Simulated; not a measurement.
# Ge2Ca2N2Sn2O4, a composed functional: a self-consistent calculation at fixed positions

Program: an electronic-structure code (development build), plane waves with its own PAW datasets. The cell is a stack of two films. It was generated, and needn't be a real material.

## Input

Lengths are in Å, energies in eV and positions fractional. Keys for the starting density, mixing and convergence are left out.

```yaml
crystal:
  lattice:
    - [3.364199, -0.054841, 0.044073]
    - [0.067285, -4.192782, -0.141308]
    - [0.165351, 0.432098, 12.975455]
  atoms:
    - { symbol: Ge, position: [0.231899, 0.629672, 0.475832] }
    - { symbol: Ge, position: [0.711258, 0.0925, 0.378571] }
    - { symbol: Ca, position: [0.225311, 0.600925, 0.237432] }
    - { symbol: Ca, position: [0.671668, 0.127376, 0.071188] }
    - { symbol: "N", position: [0.214358, 0.592962, 0.05937] }
    - { symbol: "N", position: [0.681105, 0.080253, 0.258766] }
    - { symbol: Sn, position: [0.562514, 0.484018, 0.887062] }
    - { symbol: Sn, position: [0.06405, 0.945089, 0.671452] }
    - { symbol: O, position: [0.612676, 0.167275, 0.607815] }
    - { symbol: O, position: [0.095598, 0.24281, 0.799865] }
    - { symbol: O, position: [0.577957, 0.780551, 0.76535] }
    - { symbol: O, position: [0.051749, 0.638943, 0.960682] }
kpoints:
  mp_grid: { grid: [5, 4, 2], shift: [0.5, 0.0, 0.5] }
magnetization:
  spin_polarized: false
scf:
  occupations: { method: fermi_dirac }
  lower_state_search: "off"
hamiltonian:
  pseudopotentials: { kind: paw }
  xc:
    exchange: { pbe: { weight: 1.0, kappa: 1.167, mu: 0.144 } }
    correlation: { pbe: { weight: 1.0, beta: 0.0794 } }
basis:
  ecutwfc: 420
```

## Result

- Free energy: -27016.4803 eV per cell, -2251.3734 eV per atom (its zero depends on the PAW datasets)
- Energy extrapolated to zero smearing: -27016.4129 eV per cell
- Valence electrons: 110
- k-points at the start of the run: 20
- Spin: not polarised

Electrons near each atom are the smooth valence density's integral over a sphere (radii in Å: Ge 1.40, Ca 1.40, N 1.02, Sn 1.40, O 0.95). The spheres may overlap, only waves up to 11 Å⁻¹ are summed, and the values aren't ionic charges.

| Atom | Electrons |
|---|---|
| Ge 1 | 12.57 |
| Ge 2 | 13.90 |
| Ca 3 | 8.56 |
| Ca 4 | 8.56 |
| N 5 | 5.00 |
| N 6 | 5.13 |
| Sn 7 | 12.59 |
| Sn 8 | 12.44 |
| O 9 | 5.57 |
| O 10 | 5.64 |
| O 11 | 5.64 |
| O 12 | 5.89 |

Long-wave Fourier components of the smooth valence density, as its integral over the cell times exp(-iG·r), in electrons:

| h k l | d, Å | Re | Im |
|---|---|---|---|
| 0 0 1 | 12.950 | -2.38 | 5.50 |
| 0 0 2 | 6.475 | -0.59 | 9.17 |
| 0 0 3 | 4.317 | 4.72 | -5.36 |
| 0 1 0 | 4.184 | 1.19 | 2.98 |
| 0 1 -1 | 4.062 | -12.8 | -1.39 |
| 0 1 1 | 3.905 | -18.0 | -2.21 |
| 0 1 -2 | 3.628 | -15.7 | 16.9 |
| 0 1 2 | 3.411 | -11.8 | -9.29 |
| 1 0 0 | 3.362 | -3.66 | 0.11 |
| 1 0 1 | 3.276 | 0.09 | 6.58 |
| 0 0 4 | 3.237 | -1.28 | 4.33 |
| 1 0 -1 | 3.232 | -6.23 | 0.19 |
| 0 1 -3 | 3.111 | 24.1 | 9.58 |
| 1 0 2 | 3.018 | -8.26 | -11.5 |

This state isn't known to be the ground state.
